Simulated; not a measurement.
# Cs2H8B2, PBEsol with spin-orbit coupling: a self-consistent calculation at fixed positions

Program: an electronic-structure code (development build), plane waves with its own PAW datasets. The cell is a known structure type with other elements put in, then strained and with its atoms displaced. It was generated, and needn't be a real material.

## Input

Lengths are in Å, energies in eV and positions fractional. Keys for the starting density, mixing and convergence are left out.

```yaml
crystal:
  lattice:
    - [4.762664, 0.052994, 0.009197]
    - [0.052994, 4.749609, -0.03416]
    - [0.012903, -0.047923, 6.756537]
  atoms:
    - { symbol: Cs, position: [0.74929, 0.253992, 0.245161] }
    - { symbol: Cs, position: [0.251036, 0.753042, 0.752088] }
    - { symbol: H, position: [0.247846, 0.534184, 0.137467] }
    - { symbol: H, position: [0.960998, 0.233206, 0.645935] }
    - { symbol: H, position: [0.25131, 0.957965, 0.14713] }
    - { symbol: H, position: [0.537177, 0.253627, 0.639126] }
    - { symbol: H, position: [0.756307, 0.458099, 0.85896] }
    - { symbol: H, position: [0.461087, 0.746184, 0.34863] }
    - { symbol: H, position: [0.759416, 0.036215, 0.859799] }
    - { symbol: H, position: [0.048614, 0.750528, 0.349985] }
    - { symbol: B, position: [0.760691, 0.250287, 0.751846] }
    - { symbol: B, position: [0.250557, 0.750705, 0.249276] }
kpoints:
  mp_grid: { grid: [4, 4, 3], shift: [0.0, 0.0, 0.0] }
magnetization:
  noncollinear: true
  spin_orbit: true
scf:
  occupations: { method: fermi_dirac }
hamiltonian:
  pseudopotentials: { kind: paw_fr }
  xc: pbesol
basis:
  ecutwfc: 420
```

## Result

- Free energy: -11614.4929 eV per cell, -967.8744 eV per atom (its zero depends on the PAW datasets)
- Energy extrapolated to zero smearing: -11614.4929 eV per cell
- Valence electrons: 32
- k-points at the start of the run: 26
- Spin: spinor wavefunctions, with every site's spin moment under 0.01 μB

Electrons near each atom are the smooth valence density's integral over a sphere (radii in Å: Cs 1.40, H 0.66, B 1.15). The spheres may overlap, only waves up to 11 Å⁻¹ are summed, and the values aren't ionic charges.

| Atom | Electrons |
|---|---|
| Cs 1 | 6.73 |
| Cs 2 | 6.73 |
| H 3 | 0.75 |
| H 4 | 0.80 |
| H 5 | 0.78 |
| H 6 | 0.72 |
| H 7 | 0.78 |
| H 8 | 0.78 |
| H 9 | 0.75 |
| H 10 | 0.81 |
| B 11 | 3.49 |
| B 12 | 3.61 |

Long-wave Fourier components of the smooth valence density, as its integral over the cell times exp(-iG·r), in electrons:

| h k l | d, Å | Re | Im |
|---|---|---|---|
| 0 0 1 | 6.756 | 0.45 | -0.08 |
| 1 0 0 | 4.762 | 0.15 | -0.09 |
| 0 1 0 | 4.748 | 0.03 | 0.01 |
| 0 1 -1 | 3.911 | 1.88 | -0.28 |
| 1 0 1 | 3.900 | 2.04 | 0.34 |
| 1 0 -1 | 3.885 | -1.84 | -0.10 |
| 0 1 1 | 3.859 | -1.94 | 0.20 |
| 1 1 0 | 3.401 | 12.7 | -0.29 |
| 0 0 2 | 3.378 | -12.4 | -0.14 |
| 1 -1 0 | 3.325 | -12.1 | 0.02 |
| 1 1 1 | 3.029 | 0.17 | 0.00 |
| 1 -1 1 | 2.999 | -0.41 | 0.20 |
| 1 -1 -1 | 2.968 | -0.01 | -0.08 |
| 0 1 -2 | 2.771 | 2.06 | -0.12 |

This state isn't known to be the ground state.
